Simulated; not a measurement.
# Cs2FeMoO6, r2SCAN +U: a self-consistent calculation at fixed positions

Program: an electronic-structure code (development build), plane waves with its own PAW datasets. The cell is a known structure type with other elements put in, then strained and with its atoms displaced. It was generated, and needn't be a real material.

## Input

Lengths are in Å, energies in eV and positions fractional. Keys for the starting density, mixing and convergence are left out.

```yaml
crystal:
  lattice:
    - [-0.009346, 4.214946, 4.232937]
    - [4.272867, 0.018536, 4.205055]
    - [4.273813, 4.18801, 0.017591]
  atoms:
    - { symbol: Cs, position: [0.242156, 0.243147, 0.25575] }
    - { symbol: Cs, position: [0.747777, 0.751642, 0.721965] }
    - { symbol: Fe, position: [0.489822, 0.496928, 0.504874], spin: 4.0 }
    - { symbol: Mo, position: [0.016279, 0.978101, 0.013534], spin: 2.0 }
    - { symbol: O, position: [0.730218, 0.253536, 0.254298] }
    - { symbol: O, position: [0.262261, 0.748497, 0.231629] }
    - { symbol: O, position: [0.232068, 0.786157, 0.750949] }
    - { symbol: O, position: [0.773015, 0.248202, 0.763516] }
    - { symbol: O, position: [0.271478, 0.244543, 0.735336] }
    - { symbol: O, position: [0.73716, 0.757714, 0.257062] }
kpoints:
  mp_grid: { grid: [4, 4, 4], shift: [0.0, 0.5, 0.5] }
magnetization:
  spin_polarized: true
scf:
  occupations: { method: fermi_dirac }
hamiltonian:
  pseudopotentials: { kind: paw }
  xc: r2scan
  hubbard:
    projectors: all-electron-ortho-atomic
    sites:
      - { species: Fe, l: d, u_eff: 3.71 }
      - { species: Mo, l: d, u_eff: 3.07 }
    double_counting: amf
total_charge: 2
basis:
  ecutwfc: 500
```

## Result

- Free energy: -24251.1414 eV per cell, -2425.1141 eV per atom (its zero depends on the PAW datasets)
- Energy extrapolated to zero smearing: -24251.1126 eV per cell
- Valence electrons: 82
- k-points at the start of the run: 32
- Spin: collinear
- Total spin moment of the cell: about 4.0 μB

Electrons near each atom are the smooth valence density's integral over a sphere (radii in Å: Cs 1.40, Fe 1.40, Mo 1.40, O 0.95). The spheres may overlap, only waves up to 11 Å⁻¹ are summed, and the values aren't ionic charges. The spin moments are the program's own, from other spheres that don't overlap.

| Atom | Electrons | Spin moment, μB |
|---|---|---|
| Cs 1 | 6.67 | 0.08 |
| Cs 2 | 6.67 | 0.10 |
| Fe 3 | 15.09 | 0.29 |
| Mo 4 | 12.50 | -0.36 |
| O 5 | 5.38 | 0.85 |
| O 6 | 5.56 | 0.02 |
| O 7 | 5.47 | 0.60 |
| O 8 | 5.39 | 0.81 |
| O 9 | 5.42 | 0.75 |
| O 10 | 5.41 | 0.75 |

Long-wave Fourier components of the smooth valence density, as its integral over the cell times exp(-iG·r), in electrons:

| h k l | d, Å | Re | Im |
|---|---|---|---|
| 1 0 0 | 4.905 | -3.73 | -2.09 |
| 1 1 1 | 4.891 | 0.15 | -1.38 |
| 0 0 1 | 4.863 | -4.06 | -0.66 |
| 0 1 0 | 4.862 | -1.31 | 1.12 |
| 0 1 1 | 4.278 | 23.2 | 1.44 |
| 1 1 0 | 4.210 | 22.8 | 0.22 |
| 1 0 1 | 4.192 | 22.6 | -0.41 |
| 1 0 -1 | 3.004 | 15.7 | -1.19 |
| 1 -1 0 | 2.997 | 15.7 | -2.44 |
| 1 2 1 | 2.997 | 15.7 | 3.10 |
| 1 1 2 | 2.991 | 15.8 | 1.43 |
| 2 1 1 | 2.987 | 15.8 | 3.88 |
| 0 1 -1 | 2.955 | 15.3 | 1.28 |
| 1 -1 -1 | 2.577 | -7.28 | -1.77 |

This state isn't known to be the ground state.
